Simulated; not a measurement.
# Si2Ir4, a composed functional: a self-consistent calculation at fixed positions

Program: an electronic-structure code (development build), plane waves with its own PAW datasets. The cell is a known structure type with other elements put in, at an estimated volume. It was generated, and needn't be a real material.

## Input

Lengths are in Å, energies in eV and positions fractional. Keys for the starting density, mixing and convergence are left out.

```yaml
crystal:
  lattice:
    - [4.65947196, 0.0, 0.0]
    - [0.0, 4.65947196, 0.0]
    - [0.0, 0.0, 2.96755354]
  atoms:
    - { symbol: Si, position: [0.0, 0.0, 0.0] }
    - { symbol: Si, position: [0.5, 0.5, 0.5] }
    - { symbol: Ir, position: [0.3053, 0.3053, 0.0] }
    - { symbol: Ir, position: [0.1947, 0.8053, 0.5] }
    - { symbol: Ir, position: [0.6947, 0.6947, 0.0] }
    - { symbol: Ir, position: [0.8053, 0.1947, 0.5] }
kpoints:
  mp_grid: { grid: [4, 4, 6], shift: [0.0, 0.0, 0.0] }
magnetization:
  spin_polarized: false
scf:
  occupations: { method: gaussian, width: 0.0128 }
  lower_state_search: "off"
hamiltonian:
  pseudopotentials: { kind: paw }
  xc: { exchange: b88, correlation: pbe }
basis:
  ecutwfc: 420
```

## Result

- Free energy: -49155.5671 eV per cell, -8192.5945 eV per atom (its zero depends on the PAW datasets)
- Energy extrapolated to zero smearing: -49155.5668 eV per cell
- Valence electrons: 76
- k-points at the start of the run: 24
- Spin: not polarised

Electrons near each atom are the smooth valence density's integral over a sphere (radii in Å: Si 1.40, Ir 1.40). The spheres may overlap, only waves up to 11 Å⁻¹ are summed, and the values aren't ionic charges.

| Atom | Electrons |
|---|---|
| Si 1 | 9.60 |
| Si 2 | 9.60 |
| Ir 3 | 17.42 |
| Ir 4 | 17.42 |
| Ir 5 | 17.42 |
| Ir 6 | 17.42 |

Long-wave Fourier components of the smooth valence density, as the integral over the cell of the density times exp(-iG·r), in electrons:

| h k l | d, Å | Re | Im |
|---|---|---|---|
| 1 1 0 | 3.295 | 8.16 | 0.00 |
| 1 -1 0 | 3.295 | 8.16 | 0.00 |
| 0 1 1 | 2.503 | -9.76 | 0.00 |
| 0 1 -1 | 2.503 | -9.76 | 0.00 |
| 1 0 1 | 2.503 | -9.76 | 0.00 |
| 1 0 -1 | 2.503 | -9.76 | 0.00 |
| 0 2 0 | 2.330 | -21.7 | 0.00 |
| 2 0 0 | 2.330 | -21.7 | 0.00 |
| 1 1 1 | 2.205 | -24.1 | 0.00 |
| 1 1 -1 | 2.205 | -24.1 | 0.00 |
| 1 -1 1 | 2.205 | 24.1 | 0.00 |
| 1 -1 -1 | 2.205 | 24.1 | 0.00 |
| 1 2 0 | 2.084 | 15.1 | 0.00 |
| 1 -2 0 | 2.084 | -15.1 | 0.00 |

This state isn't known to be the ground state.
